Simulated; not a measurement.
# Dy2, a composed functional: a self-consistent calculation at fixed positions

Program: an electronic-structure code (development build), plane waves with its own PAW datasets. The system is an isolated atom, molecule or cluster in a periodic box.

## Input

Lengths are in Å, energies in eV and positions fractional. Keys for the starting density, mixing and convergence are left out.

```yaml
crystal:
  lattice:
    - [10.689288, 0.0, 0.0]
    - [0.0, 9.327952, 0.0]
    - [0.0, 0.0, 16.407097]
  atoms:
    - { symbol: Dy, position: [0.953568, 0.537336, 0.043114] }
    - { symbol: Dy, position: [0.162927, 0.499104, 0.313646] }
kpoints:
  mp_grid: { grid: [1, 1, 1], shift: [0.0, 0.0, 0.0] }
magnetization:
  spin_polarized: false
scf:
  occupations: { method: fermi_dirac }
  lower_state_search: "off"
hamiltonian:
  pseudopotentials: { kind: paw }
  xc: { exchange: rpbe, correlation: pbe }
basis:
  ecutwfc: 420
```

## Result

- Free energy: -21223.0069 eV per cell, -10611.5035 eV per atom (its zero depends on the PAW datasets)
- Energy extrapolated to zero smearing: -21222.1636 eV per cell
- Valence electrons: 40
- k-points at the start of the run: 1
- Spin: not polarised

Electrons near each atom are the smooth valence density's integral over a sphere (radii in Å: Dy 1.40). The spheres may overlap, only waves up to 11 Å⁻¹ are summed, and the values aren't ionic charges.

| Atom | Electrons |
|---|---|
| Dy 1 | 17.77 |
| Dy 2 | 17.77 |

Long-wave Fourier components of the smooth valence density, as its integral over the cell times exp(-iG·r), in electrons:

| h k l | d, Å | Re | Im |
|---|---|---|---|
| 0 0 1 | 16.407 | 11.2 | -23.2 |
| 1 0 0 | 10.689 | 28.0 | -10.7 |
| 0 1 0 | 9.328 | -36.8 | 4.23 |
| 1 0 1 | 8.956 | 0.20 | -2.37 |
| 1 0 -1 | 8.956 | 26.6 | 25.0 |
| 0 0 2 | 8.204 | 2.91 | 3.67 |
| 0 1 1 | 8.109 | -8.98 | 25.8 |
| 0 1 -1 | 8.109 | -11.1 | -17.5 |
| 1 1 0 | 7.028 | -27.2 | 14.2 |
| 1 -1 0 | 7.028 | -24.6 | 6.33 |
| 1 0 2 | 6.508 | 21.3 | 12.6 |
| 1 0 -2 | 6.508 | -5.32 | 16.9 |
| 1 1 1 | 6.460 | 0.20 | 6.42 |
| 1 1 -1 | 6.460 | -26.7 | -19.9 |

This state isn't known to be the ground state.
